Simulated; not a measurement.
# AsNaF6C, PBE: a self-consistent calculation at fixed positions

Program: an electronic-structure code (development build), plane waves with its own PAW datasets. The cell is a crystal's, with a point defect. It was generated, and needn't be a real material.

## Input

Lengths are in Å, energies in eV and positions fractional. Keys for the starting density, mixing and convergence are left out.

```yaml
crystal:
  lattice:
    - [-0.219866, 4.051325, 4.522425]
    - [4.149745, -0.131321, 4.43388]
    - [4.065256, 3.878291, -0.046832]
  atoms:
    - { symbol: As, position: [0.998888, 0.017817, 0.999323] }
    - { symbol: Na, position: [0.501992, 0.50082, 0.491741] }
    - { symbol: F, position: [0.767249, 0.230887, 0.205556] }
    - { symbol: F, position: [0.229142, 0.771037, 0.229228] }
    - { symbol: F, position: [0.214127, 0.782787, 0.774504] }
    - { symbol: F, position: [0.750112, 0.252743, 0.77296] }
    - { symbol: F, position: [0.222225, 0.237917, 0.770211] }
    - { symbol: F, position: [0.770885, 0.800724, 0.22013] }
    - { symbol: C, position: [0.324403, 0.183259, 0.197528] }
kpoints:
  mp_grid: { grid: [4, 4, 4], shift: [0.0, 0.0, 0.5] }
magnetization:
  spin_polarized: false
scf:
  occupations: { method: fermi_dirac, width: 0.0229 }
  lower_state_search: "off"
hamiltonian:
  pseudopotentials: { kind: paw }
  xc: pbe
basis:
  ecutwfc: 420
```

## Result

- Free energy: -11435.8455 eV per cell, -1270.6495 eV per atom (its zero depends on the PAW datasets)
- Energy extrapolated to zero smearing: -11435.8419 eV per cell
- Valence electrons: 70
- k-points at the start of the run: 32
- Spin: not polarised

Electrons near each atom are the smooth valence density's integral over a sphere (radii in Å: As 1.40, Na 1.40, F 0.96, C 1.06). The spheres may overlap, only waves up to 11 Å⁻¹ are summed, and the values aren't ionic charges.

| Atom | Electrons |
|---|---|
| As 1 | 14.93 |
| Na 2 | 8.37 |
| F 3 | 6.72 |
| F 4 | 6.68 |
| F 5 | 6.64 |
| F 6 | 6.67 |
| F 7 | 6.61 |
| F 8 | 6.61 |
| C 9 | 2.75 |

Long-wave Fourier components of the smooth valence density, as its integral over the cell times exp(-iG·r), in electrons:

| h k l | d, Å | Re | Im |
|---|---|---|---|
| 1 0 0 | 5.082 | 8.16 | -2.27 |
| 0 1 0 | 4.952 | 10.9 | -4.43 |
| 0 0 1 | 4.794 | 11.9 | -2.80 |
| 1 1 1 | 4.731 | 10.5 | 1.37 |
| 1 1 0 | 4.500 | 29.8 | 0.04 |
| 0 1 1 | 4.207 | 29.9 | -5.07 |
| 1 0 1 | 4.022 | 28.3 | 2.19 |
| 1 0 -1 | 3.121 | 8.27 | -0.97 |
| 1 2 1 | 3.027 | 8.48 | -0.01 |
| 1 -1 0 | 3.020 | 7.33 | -1.49 |
| 2 1 1 | 3.011 | 8.13 | 0.31 |
| 0 1 -1 | 2.987 | 8.27 | -0.20 |
| 1 1 2 | 2.806 | 8.16 | -0.80 |
| 2 1 0 | 2.717 | 1.10 | 1.39 |

This state isn't known to be the ground state.
